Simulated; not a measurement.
# Sr2Na6O8, PBE: a self-consistent calculation at fixed positions

Program: an electronic-structure code (development build), plane waves with its own PAW datasets. The cell is disordered. It was generated, and needn't be a real material.

## Input

Lengths are in Å, energies in eV and positions fractional. Keys for the starting density, mixing and convergence are left out.

```yaml
crystal:
  lattice:
    - [7.152566, -0.103637, -0.099238]
    - [0.137117, 5.433387, -0.251722]
    - [-0.421971, -0.5381, 6.112503]
  atoms:
    - { symbol: Sr, position: [0.159906, 0.845739, 0.103202] }
    - { symbol: Sr, position: [0.830012, 0.469808, 0.1663] }
    - { symbol: Na, position: [0.237655, 0.657318, 0.546318] }
    - { symbol: Na, position: [0.583831, 0.925616, 0.142583] }
    - { symbol: Na, position: [0.411588, 0.405165, 0.175512] }
    - { symbol: Na, position: [0.115252, 0.327317, 0.831504] }
    - { symbol: Na, position: [0.724193, 0.811955, 0.572294] }
    - { symbol: Na, position: [0.444936, 0.197848, 0.583481] }
    - { symbol: O, position: [0.478722, 0.815195, 0.784692] }
    - { symbol: O, position: [0.363278, 0.076934, 0.902481] }
    - { symbol: O, position: [0.89745, 0.061354, 0.27783] }
    - { symbol: O, position: [0.741128, 0.113902, 0.887516] }
    - { symbol: O, position: [0.83897, 0.842214, 0.930743] }
    - { symbol: O, position: [0.950087, 0.094956, 0.548762] }
    - { symbol: O, position: [0.041041, 0.920616, 0.734343] }
    - { symbol: O, position: [0.129438, 0.27912, 0.261121] }
kpoints:
  mp_grid: { grid: [3, 4, 3], shift: [0.0, 0.5, 0.5] }
magnetization:
  spin_polarized: false
scf:
  occupations: { method: fermi_dirac }
  lower_state_search: "off"
hamiltonian:
  pseudopotentials: { kind: paw }
  xc: pbe
basis:
  ecutwfc: 420
```

## Result

- Free energy: -20533.0360 eV per cell, -1283.3147 eV per atom (its zero depends on the PAW datasets)
- Energy extrapolated to zero smearing: -20532.9312 eV per cell
- Valence electrons: 122
- k-points at the start of the run: 18
- Spin: not polarised

Electrons near each atom are the smooth valence density's integral over a sphere (radii in Å: Sr 1.40, Na 1.40, O 0.95). The spheres may overlap, only waves up to 11 Å⁻¹ are summed, and the values aren't ionic charges.

| Atom | Electrons |
|---|---|
| Sr 1 | 8.23 |
| Sr 2 | 8.16 |
| Na 3 | 8.46 |
| Na 4 | 8.60 |
| Na 5 | 8.55 |
| Na 6 | 8.47 |
| Na 7 | 8.54 |
| Na 8 | 8.32 |
| O 9 | 5.44 |
| O 10 | 5.53 |
| O 11 | 5.50 |
| O 12 | 5.46 |
| O 13 | 5.48 |
| O 14 | 5.45 |
| O 15 | 5.51 |
| O 16 | 5.53 |

Long-wave Fourier components of the smooth valence density, as its integral over the cell times exp(-iG·r), in electrons:

| h k l | d, Å | Re | Im |
|---|---|---|---|
| 1 0 0 | 7.130 | 4.73 | -3.30 |
| 0 0 1 | 6.075 | 8.89 | 2.74 |
| 0 1 0 | 5.391 | 23.0 | -1.25 |
| 1 0 -1 | 4.819 | -4.23 | 2.87 |
| 1 0 1 | 4.451 | 2.34 | 1.73 |
| 0 1 -1 | 4.332 | 9.72 | -14.5 |
| 1 1 0 | 4.301 | -7.69 | 10.4 |
| 1 -1 0 | 4.299 | 9.10 | 15.1 |
| 1 1 -1 | 3.801 | -5.04 | -0.25 |
| 0 1 1 | 3.787 | -2.76 | 9.67 |
| 1 -1 1 | 3.611 | -5.62 | -5.48 |
| 2 0 0 | 3.565 | 0.01 | 3.96 |
| 1 -1 -1 | 3.416 | -4.26 | -3.37 |
| 1 1 1 | 3.278 | -8.68 | -10.7 |

This state isn't known to be the ground state.
